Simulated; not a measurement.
# Tb2Cl2O4H4, PBE: a self-consistent calculation at fixed positions

Program: an electronic-structure code (development build), plane waves with its own PAW datasets. The cell is strained, with displaced atoms. It was generated, and needn't be a real material.

## Input

Lengths are in Å, energies in eV and positions fractional. Keys for the starting density, mixing and convergence are left out.

```yaml
crystal:
  lattice:
    - [6.212509, 0.027663, -0.123489]
    - [0.016677, 3.717845, 0.059688]
    - [-2.456077, 0.090149, 6.206821]
  atoms:
    - { symbol: Tb, position: [0.294723, 0.245462, 0.122837] }
    - { symbol: Tb, position: [0.698924, 0.755622, 0.878781] }
    - { symbol: Cl, position: [0.237744, 0.758206, 0.43022] }
    - { symbol: Cl, position: [0.758414, 0.246578, 0.556391] }
    - { symbol: O, position: [0.108776, 0.743496, 0.913735] }
    - { symbol: O, position: [0.908222, 0.254746, 0.09761] }
    - { symbol: H, position: [0.117424, 0.744409, 0.776326] }
    - { symbol: H, position: [0.885202, 0.233584, 0.226286] }
    - { symbol: O, position: [0.560493, 0.758777, 0.154873] }
    - { symbol: O, position: [0.431731, 0.243692, 0.827222] }
    - { symbol: H, position: [0.679709, 0.760355, 0.302031] }
    - { symbol: H, position: [0.314793, 0.250099, 0.691881] }
kpoints:
  mp_grid: { grid: [3, 5, 3], shift: [0.0, 0.0, 0.5] }
magnetization:
  spin_polarized: false
scf:
  occupations: { method: fermi_dirac }
  lower_state_search: "off"
hamiltonian:
  pseudopotentials: { kind: paw }
  xc: pbe
basis:
  ecutwfc: 420
```

## Result

- Free energy: -24382.1142 eV per cell, -2031.8429 eV per atom (its zero depends on the PAW datasets)
- Energy extrapolated to zero smearing: -24381.3118 eV per cell
- Valence electrons: 80
- k-points at the start of the run: 23
- Spin: not polarised

Electrons near each atom are the smooth valence density's integral over a sphere (radii in Å: Tb 1.40, Cl 1.28, O 0.95, H 0.66). The spheres may overlap, only waves up to 11 Å⁻¹ are summed, and the values aren't ionic charges.

| Atom | Electrons |
|---|---|
| Tb 1 | 16.78 |
| Tb 2 | 16.75 |
| Cl 3 | 6.25 |
| Cl 4 | 6.23 |
| O 5 | 5.90 |
| O 6 | 5.91 |
| H 7 | 1.13 |
| H 8 | 1.17 |
| O 9 | 5.86 |
| O 10 | 5.90 |
| H 11 | 1.03 |
| H 12 | 1.21 |

Long-wave Fourier components of the smooth valence density, as its integral over the cell times exp(-iG·r), in electrons:

| h k l | d, Å | Re | Im |
|---|---|---|---|
| 0 0 1 | 6.154 | 27.5 | -0.61 |
| 1 0 0 | 5.730 | -9.48 | -0.95 |
| 1 0 -1 | 5.351 | 10.8 | 0.46 |
| 0 1 0 | 3.716 | 1.39 | -0.02 |
| 1 0 1 | 3.563 | -16.1 | -1.53 |
| 1 0 -2 | 3.293 | 16.7 | 0.97 |
| 0 1 1 | 3.228 | -10.7 | 0.71 |
| 1 1 0 | 3.148 | -14.7 | -0.65 |
| 0 1 -1 | 3.136 | 11.1 | 1.03 |
| 2 0 -1 | 3.095 | -9.67 | -1.05 |
| 1 -1 0 | 3.089 | 12.8 | 0.84 |
| 0 0 2 | 3.077 | 3.68 | -0.33 |
| 1 -1 -1 | 3.066 | 12.2 | 0.86 |
| 1 1 -1 | 3.039 | -12.2 | -0.39 |

This state isn't known to be the ground state.
